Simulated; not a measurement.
# AgNMn3C, a composed functional: a self-consistent calculation at fixed positions

Program: an electronic-structure code (development build), plane waves with its own PAW datasets. The cell is a crystal's, with a point defect. It was generated, and needn't be a real material.

## Input

Lengths are in Å, energies in eV and positions fractional. Keys for the starting density, mixing and convergence are left out.

```yaml
crystal:
  lattice:
    - [4.156688, -0.000568, 0.019782]
    - [-0.000568, 4.293396, -0.07627]
    - [0.019782, -0.07627, 4.095741]
  atoms:
    - { symbol: Ag, position: [0.003002, 0.001449, 0.992331] }
    - { symbol: "N", position: [0.495656, 0.501038, 0.493014] }
    - { symbol: Mn, position: [0.997409, 0.508768, 0.509835] }
    - { symbol: Mn, position: [0.509031, 0.999419, 0.496624] }
    - { symbol: Mn, position: [0.493889, 0.502057, 0.000301] }
    - { symbol: C, position: [0.029523, 0.985067, 0.467691] }
kpoints:
  mp_grid: { grid: [4, 4, 5], shift: [0.0, 0.0, 0.0] }
magnetization:
  spin_polarized: false
scf:
  occupations: { method: fermi_dirac, width: 0.0891 }
  lower_state_search: "off"
hamiltonian:
  pseudopotentials: { kind: paw }
  xc: { exchange: { rpw86: 0.28, rpbe: 0.72 }, correlation: lda }
basis:
  ecutwfc: 420
```

## Result

- Free energy: -20115.2337 eV per cell, -3352.5390 eV per atom (its zero depends on the PAW datasets)
- Energy extrapolated to zero smearing: -20115.0516 eV per cell
- Valence electrons: 73
- k-points at the start of the run: 42
- Spin: not polarised

Electrons near each atom are the smooth valence density's integral over a sphere (radii in Å: Ag 1.40, N 1.02, Mn 1.40, C 1.06). The spheres may overlap, only waves up to 11 Å⁻¹ are summed, and the values aren't ionic charges.

| Atom | Electrons |
|---|---|
| Ag 1 | 18.44 |
| N 2 | 4.92 |
| Mn 3 | 14.70 |
| Mn 4 | 14.72 |
| Mn 5 | 14.47 |
| C 6 | 3.96 |

Long-wave Fourier components of the smooth valence density, as its integral over the cell times exp(-iG·r), in electrons:

| h k l | d, Å | Re | Im |
|---|---|---|---|
| 0 1 0 | 4.291 | 1.99 | 1.07 |
| 1 0 0 | 4.157 | 1.90 | -0.55 |
| 0 0 1 | 4.094 | -4.00 | 0.40 |
| 0 1 -1 | 3.017 | 3.18 | -0.27 |
| 1 -1 0 | 2.986 | 7.77 | -0.28 |
| 1 1 0 | 2.986 | 7.84 | 0.73 |
| 1 0 1 | 2.931 | 3.11 | 0.32 |
| 0 1 1 | 2.910 | 3.11 | -1.40 |
| 1 0 -1 | 2.903 | 3.25 | -1.99 |
| 1 -1 1 | 2.450 | 33.1 | 0.54 |
| 1 1 -1 | 2.434 | 32.9 | -0.42 |
| 1 1 1 | 2.391 | 32.4 | -1.14 |
| 1 -1 -1 | 2.376 | 32.3 | 1.21 |
| 0 2 0 | 2.146 | 37.1 | -0.97 |

This state isn't known to be the ground state.
